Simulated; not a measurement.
# Ir2Mn2Y, PBE: a self-consistent calculation at fixed positions

Program: an electronic-structure code (development build), plane waves with its own PAW datasets. The cell is a known structure type with other elements put in, at an estimated volume. It was generated, and needn't be a real material.

## Input

Lengths are in Å, energies in eV and positions fractional. Keys for the starting density, mixing and convergence are left out.

```yaml
crystal:
  lattice:
    - [0.0, 3.89319, 0.0]
    - [3.89319, 0.0, 0.0]
    - [1.946595, 1.946595, -5.187448]
  atoms:
    - { symbol: Ir, position: [0.375, 0.375, 0.25] }
    - { symbol: Ir, position: [0.625, 0.625, 0.75] }
    - { symbol: Mn, position: [0.75, 0.25, 0.5] }
    - { symbol: Mn, position: [0.25, 0.75, 0.5] }
    - { symbol: "Y", position: [0.0, 0.0, 0.0] }
kpoints:
  mp_grid: { grid: [5, 5, 4], shift: [0.0, 0.0, 0.0] }
magnetization:
  spin_polarized: false
scf:
  occupations: { method: fermi_dirac, width: 0.0529 }
  lower_state_search: "off"
hamiltonian:
  pseudopotentials: { kind: paw }
  xc: pbe
basis:
  ecutwfc: 420
```

## Result

- Free energy: -35517.4280 eV per cell, -7103.4856 eV per atom (its zero depends on the PAW datasets)
- Energy extrapolated to zero smearing: -35517.3779 eV per cell
- Valence electrons: 75
- k-points at the start of the run: 33
- Spin: not polarised

Electrons near each atom are the smooth valence density's integral over a sphere (radii in Å: Ir 1.40, Mn 1.40, Y 1.40). The spheres may overlap, only waves up to 11 Å⁻¹ are summed, and the values aren't ionic charges.

| Atom | Electrons |
|---|---|
| Ir 1 | 16.39 |
| Ir 2 | 16.39 |
| Mn 3 | 15.37 |
| Mn 4 | 15.37 |
| Y 5 | 8.96 |

Long-wave Fourier components of the smooth valence density, as its integral over the cell times exp(-iG·r), in electrons:

| h k l | d, Å | Re | Im |
|---|---|---|---|
| 0 0 1 | 5.187 | -17.9 | 0.00 |
| 0 1 0 | 3.645 | -10.1 | 0.00 |
| 0 1 1 | 3.645 | -10.1 | 0.00 |
| 1 0 0 | 3.645 | -10.1 | 0.00 |
| 1 0 1 | 3.645 | -10.1 | 0.00 |
| 1 1 1 | 2.753 | 3.07 | 0.00 |
| 1 -1 0 | 2.753 | 3.08 | 0.00 |
| 0 0 2 | 2.594 | 6.30 | 0.00 |
| 0 1 2 | 2.586 | 16.3 | 0.00 |
| 0 1 -1 | 2.586 | 16.3 | 0.00 |
| 1 0 2 | 2.586 | 16.3 | 0.00 |
| 1 0 -1 | 2.586 | 16.3 | 0.00 |
| 1 1 0 | 2.432 | 21.8 | 0.00 |
| 1 1 2 | 2.432 | 21.8 | 0.00 |

This state isn't known to be the ground state.
